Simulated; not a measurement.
# SbS4Na3, PBE: a self-consistent calculation at fixed positions

Program: an electronic-structure code (development build), plane waves with its own PAW datasets. The cell is a known structure type with other elements put in, at an estimated volume. It was generated, and needn't be a real material.

## Input

Lengths are in Å, energies in eV and positions fractional. Keys for the starting density, mixing and convergence are left out.

```yaml
crystal:
  lattice:
    - [-3.649327, 3.649327, 3.649327]
    - [3.649327, -3.649327, 3.649327]
    - [3.649327, 3.649327, -3.649327]
  atoms:
    - { symbol: Sb, position: [0.0, 0.0, 0.0] }
    - { symbol: S, position: [0.3804, 0.3804, 0.3804] }
    - { symbol: S, position: [0.6196, 0.0, 0.0] }
    - { symbol: S, position: [0.0, 0.0, 0.6196] }
    - { symbol: S, position: [0.0, 0.6196, 0.0] }
    - { symbol: Na, position: [0.0, 0.5, 0.5] }
    - { symbol: Na, position: [0.5, 0.0, 0.5] }
    - { symbol: Na, position: [0.5, 0.5, 0.0] }
kpoints:
  mp_grid: { grid: [4, 4, 4], shift: [0.5, 0.5, 0.5] }
magnetization:
  spin_polarized: false
scf:
  occupations: { method: fermi_dirac }
  lower_state_search: "off"
hamiltonian:
  pseudopotentials: { kind: paw }
  xc: pbe
basis:
  ecutwfc: 420
```

## Result

- Free energy: -14558.0998 eV per cell, -1819.7625 eV per atom (its zero depends on the PAW datasets)
- Energy extrapolated to zero smearing: -14558.0997 eV per cell
- Valence electrons: 66
- k-points at the start of the run: 6
- Spin: not polarised

Electrons near each atom are the smooth valence density's integral over a sphere (radii in Å: Sb 1.40, S 1.32, Na 1.40). The spheres may overlap, only waves up to 11 Å⁻¹ are summed, and the values aren't ionic charges.

| Atom | Electrons |
|---|---|
| Sb 1 | 13.19 |
| S 2 | 5.27 |
| S 3 | 5.27 |
| S 4 | 5.27 |
| S 5 | 5.27 |
| Na 6 | 8.18 |
| Na 7 | 8.18 |
| Na 8 | 8.18 |

Long-wave Fourier components of the smooth valence density, as its integral over the cell times exp(-iG·r), in electrons:

| h k l | d, Å | Re | Im |
|---|---|---|---|
| 0 0 1 | 5.161 | 6.66 | 0.00 |
| 0 1 0 | 5.161 | 6.66 | 0.00 |
| 0 1 -1 | 5.161 | 6.66 | 0.00 |
| 1 0 0 | 5.161 | 6.66 | 0.00 |
| 1 0 -1 | 5.161 | 6.66 | 0.00 |
| 1 -1 0 | 5.161 | 6.66 | 0.00 |
| 1 1 -1 | 3.649 | 21.2 | 0.00 |
| 1 -1 1 | 3.649 | 21.2 | 0.00 |
| 1 -1 -1 | 3.649 | 21.2 | 0.00 |
| 0 1 1 | 2.980 | 1.02 | 6.34 |
| 0 1 -2 | 2.980 | 1.02 | 6.34 |
| 0 2 -1 | 2.980 | 1.02 | -6.34 |
| 1 0 1 | 2.980 | 1.02 | 6.34 |
| 1 0 -2 | 2.980 | 1.02 | 6.34 |

This state isn't known to be the ground state.
